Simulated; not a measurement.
# Ce4Cu4Sn4, RPBE: a self-consistent calculation at fixed positions

Program: an electronic-structure code (development build), plane waves with its own PAW datasets. The cell is a slab in vacuum. It was generated, and needn't be a real material.

## Input

Lengths are in Å, energies in eV and positions fractional. Keys for the starting density, mixing and convergence are left out.

```yaml
crystal:
  lattice:
    - [7.269894, 0.0, 0.0]
    - [0.01536, -8.94325, 0.0]
    - [0.0, 0.0, 14.266368]
  atoms:
    - { symbol: Ce, position: [0.029198, 0.645674, 0.046463] }
    - { symbol: Ce, position: [0.491883, 0.165492, 0.024954] }
    - { symbol: Ce, position: [0.467281, 0.712154, 0.0707] }
    - { symbol: Ce, position: [0.00653, 0.262387, 0.059219] }
    - { symbol: Cu, position: [0.302316, 0.197596, 0.231531] }
    - { symbol: Cu, position: [0.19371, 0.705032, 0.244305] }
    - { symbol: Cu, position: [0.783745, 0.957125, 0.143379] }
    - { symbol: Cu, position: [0.724011, 0.451129, 0.140232] }
    - { symbol: Sn, position: [0.147942, 0.980561, 0.127331] }
    - { symbol: Sn, position: [0.328625, 0.446602, 0.13876] }
    - { symbol: Sn, position: [0.712419, 0.175836, 0.237764] }
    - { symbol: Sn, position: [0.773343, 0.694243, 0.247494] }
kpoints:
  mp_grid: { grid: [3, 2, 1], shift: [0.5, 0.0, 0.0] }
magnetization:
  spin_polarized: false
scf:
  occupations: { method: fermi_dirac }
  lower_state_search: "off"
hamiltonian:
  pseudopotentials: { kind: paw }
  xc: rpbe
basis:
  ecutwfc: 420
```

## Result

- Free energy: -76988.3651 eV per cell, -6415.6971 eV per atom (its zero depends on the PAW datasets)
- Energy extrapolated to zero smearing: -76987.6806 eV per cell
- Valence electrons: 180
- k-points at the start of the run: 4
- Spin: not polarised

Electrons near each atom are the smooth valence density's integral over a sphere (radii in Å: Ce 1.40, Cu 1.40, Sn 1.40). The spheres may overlap, only waves up to 11 Å⁻¹ are summed, and the values aren't ionic charges.

| Atom | Electrons |
|---|---|
| Ce 1 | 9.39 |
| Ce 2 | 9.30 |
| Ce 3 | 9.42 |
| Ce 4 | 9.41 |
| Cu 5 | 18.24 |
| Cu 6 | 18.11 |
| Cu 7 | 18.46 |
| Cu 8 | 18.40 |
| Sn 9 | 12.34 |
| Sn 10 | 12.46 |
| Sn 11 | 12.18 |
| Sn 12 | 12.13 |

Long-wave Fourier components of the smooth valence density, as its integral over the cell times exp(-iG·r), in electrons:

| h k l | d, Å | Re | Im |
|---|---|---|---|
| 0 0 1 | 14.266 | 88.8 | -128 |
| 0 1 0 | 8.943 | -1.46 | -3.49 |
| 0 1 1 | 7.577 | -2.08 | -5.64 |
| 0 1 -1 | 7.577 | -1.90 | -5.54 |
| 1 0 0 | 7.270 | 1.87 | 0.22 |
| 0 0 2 | 7.133 | -39.3 | -91.2 |
| 1 0 1 | 6.477 | 2.28 | 0.85 |
| 1 0 -1 | 6.477 | 0.34 | 3.94 |
| 1 1 0 | 5.646 | 5.03 | 19.0 |
| 1 -1 0 | 5.636 | 4.81 | -14.9 |
| 0 1 2 | 5.577 | -7.71 | -1.99 |
| 0 1 -2 | 5.577 | 1.74 | -4.52 |
| 1 1 1 | 5.250 | 20.9 | -3.05 |
| 1 1 -1 | 5.250 | -12.3 | 8.58 |

This state isn't known to be the ground state.
